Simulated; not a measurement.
# Sc10Sb6, r2SCAN: a self-consistent calculation at fixed positions

Program: an electronic-structure code (development build), plane waves with its own PAW datasets. The cell is a known structure type with other elements put in, then strained and with its atoms displaced. It was generated, and needn't be a real material.

## Input

Lengths are in Å, energies in eV and positions fractional. Keys for the starting density, mixing and convergence are left out.

```yaml
crystal:
  lattice:
    - [8.35107, 0.004189, 0.000448]
    - [-4.171907, 7.228163, 0.000749]
    - [0.000326, 0.000817, 6.07131]
  atoms:
    - { symbol: Sc, position: [0.349773, 0.676011, 0.02028] }
    - { symbol: Sc, position: [0.654648, 0.325968, 0.492067] }
    - { symbol: Sc, position: [0.660124, 0.340881, 0.997473] }
    - { symbol: Sc, position: [0.330576, 0.672407, 0.487102] }
    - { symbol: Sb, position: [0.587406, 0.988055, 0.250181] }
    - { symbol: Sb, position: [0.621596, 0.614915, 0.735278] }
    - { symbol: Sb, position: [0.995731, 0.598102, 0.248529] }
    - { symbol: Sb, position: [0.373062, 0.997828, 0.753319] }
    - { symbol: Sb, position: [0.402227, 0.390525, 0.248145] }
    - { symbol: Sb, position: [0.9957, 0.385755, 0.749798] }
    - { symbol: Sc, position: [0.263613, 0.013632, 0.247884] }
    - { symbol: Sc, position: [0.246128, 0.232886, 0.764823] }
    - { symbol: Sc, position: [0.000276, 0.257228, 0.289615] }
    - { symbol: Sc, position: [0.76233, 0.013553, 0.760202] }
    - { symbol: Sc, position: [0.766564, 0.770412, 0.226615] }
    - { symbol: Sc, position: [0.988149, 0.757876, 0.724972] }
kpoints:
  mp_grid: { grid: [3, 3, 3], shift: [0.0, 0.0, 0.0] }
magnetization:
  spin_polarized: false
scf:
  occupations: { method: fermi_dirac }
  lower_state_search: "off"
hamiltonian:
  pseudopotentials: { kind: paw }
  xc: r2scan
basis:
  ecutwfc: 500
```

## Result

- Free energy: -60415.0205 eV per cell, -3775.9388 eV per atom (its zero depends on the PAW datasets)
- Energy extrapolated to zero smearing: -60414.8006 eV per cell
- Valence electrons: 200
- k-points at the start of the run: 14
- Spin: not polarised

Electrons near each atom are the smooth valence density's integral over a sphere (radii in Å: Sc 1.40, Sb 1.40). The spheres may overlap, only waves up to 11 Å⁻¹ are summed, and the values aren't ionic charges.

| Atom | Electrons |
|---|---|
| Sc 1 | 9.62 |
| Sc 2 | 9.64 |
| Sc 3 | 9.63 |
| Sc 4 | 9.62 |
| Sb 5 | 13.41 |
| Sb 6 | 13.36 |
| Sb 7 | 13.34 |
| Sb 8 | 13.38 |
| Sb 9 | 13.38 |
| Sb 10 | 13.33 |
| Sc 11 | 9.51 |
| Sc 12 | 9.48 |
| Sc 13 | 9.44 |
| Sc 14 | 9.45 |
| Sc 15 | 9.41 |
| Sc 16 | 9.50 |

Long-wave Fourier components of the smooth valence density, as the integral over the cell of the density times exp(-iG·r), in electrons:

| h k l | d, Å | Re | Im |
|---|---|---|---|
| 1 0 0 | 7.235 | -15.2 | 0.20 |
| 0 1 0 | 7.230 | -11.6 | -0.77 |
| 1 -1 0 | 7.229 | -13.1 | -3.83 |
| 0 0 1 | 6.071 | -1.54 | -2.12 |
| 1 0 1 | 4.651 | -5.56 | 5.52 |
| 1 0 -1 | 4.650 | -0.89 | -4.49 |
| 0 1 1 | 4.650 | 2.79 | 3.47 |
| 1 -1 -1 | 4.649 | -0.08 | -4.39 |
| 1 -1 1 | 4.649 | 3.98 | 3.49 |
| 0 1 -1 | 4.649 | -0.20 | -1.74 |
| 1 1 0 | 4.176 | -15.6 | -4.49 |
| 2 -1 0 | 4.176 | -13.2 | 5.80 |
| 1 -2 0 | 4.173 | -9.15 | -0.66 |
| 2 0 0 | 3.617 | 2.71 | 5.99 |

This state isn't known to be the ground state.
